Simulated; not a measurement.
# Ca3Y2O8, r2SCAN: a self-consistent calculation at fixed positions

Program: an electronic-structure code (development build), plane waves with its own PAW datasets. The cell is disordered. It was generated, and needn't be a real material.

## Input

Lengths are in Å, energies in eV and positions fractional. Keys for the starting density, mixing and convergence are left out.

```yaml
crystal:
  lattice:
    - [5.790969, 0.092538, -0.2602]
    - [-0.257269, 5.672443, -0.391699]
    - [-0.586111, -0.080369, 5.664212]
  atoms:
    - { symbol: Ca, position: [0.39988, 0.490859, 0.399798] }
    - { symbol: Ca, position: [0.611189, 0.68045, 0.971063] }
    - { symbol: Ca, position: [0.789151, 0.193874, 0.079531] }
    - { symbol: "Y", position: [0.918396, 0.856917, 0.488973] }
    - { symbol: "Y", position: [0.239857, 0.257299, 0.83786] }
    - { symbol: O, position: [0.020645, 0.344899, 0.443497] }
    - { symbol: O, position: [0.239088, 0.669202, 0.730289] }
    - { symbol: O, position: [0.518608, 0.928596, 0.297909] }
    - { symbol: O, position: [0.479206, 0.111422, 0.537006] }
    - { symbol: O, position: [0.105645, 0.866667, 0.937468] }
    - { symbol: O, position: [0.264556, 0.063098, 0.217996] }
    - { symbol: O, position: [0.102286, 0.672865, 0.149026] }
    - { symbol: O, position: [0.771705, 0.497287, 0.644012] }
kpoints:
  mp_grid: { grid: [3, 3, 3], shift: [0.5, 0.5, 0.0] }
magnetization:
  spin_polarized: false
scf:
  occupations: { method: fermi_dirac }
  lower_state_search: "off"
hamiltonian:
  pseudopotentials: { kind: paw }
  xc: r2scan
basis:
  ecutwfc: 500
```

## Result

- Free energy: -17724.6830 eV per cell, -1363.4372 eV per atom (its zero depends on the PAW datasets)
- Energy extrapolated to zero smearing: -17724.5479 eV per cell
- Valence electrons: 100
- k-points at the start of the run: 14
- Spin: not polarised

Electrons near each atom are the smooth valence density's integral over a sphere (radii in Å: Ca 1.40, Y 1.40, O 0.95). The spheres may overlap, only waves up to 11 Å⁻¹ are summed, and the values aren't ionic charges.

| Atom | Electrons |
|---|---|
| Ca 1 | 8.64 |
| Ca 2 | 8.63 |
| Ca 3 | 8.50 |
| Y 4 | 8.71 |
| Y 5 | 8.86 |
| O 6 | 5.52 |
| O 7 | 5.60 |
| O 8 | 5.58 |
| O 9 | 5.51 |
| O 10 | 5.45 |
| O 11 | 5.47 |
| O 12 | 5.50 |
| O 13 | 5.53 |

Long-wave Fourier components of the smooth valence density, as its integral over the cell times exp(-iG·r), in electrons:

| h k l | d, Å | Re | Im |
|---|---|---|---|
| 1 0 0 | 5.730 | 1.04 | -9.24 |
| 0 1 0 | 5.670 | -0.22 | 3.21 |
| 0 0 1 | 5.613 | -2.68 | -4.23 |
| 1 0 -1 | 4.350 | 0.49 | -3.56 |
| 0 1 -1 | 4.165 | 5.15 | 12.4 |
| 1 -1 0 | 4.110 | 1.52 | -2.80 |
| 1 1 0 | 3.956 | -0.74 | 1.32 |
| 0 1 1 | 3.834 | 2.97 | -4.64 |
| 1 0 1 | 3.739 | 3.30 | 2.13 |
| 1 1 -1 | 3.511 | 6.73 | -7.98 |
| 1 -1 -1 | 3.394 | -4.87 | -5.82 |
| 1 -1 1 | 3.243 | 4.86 | 6.04 |
| 1 1 1 | 3.013 | 9.13 | -6.09 |
| 2 0 0 | 2.865 | -2.42 | -1.98 |

This state isn't known to be the ground state.
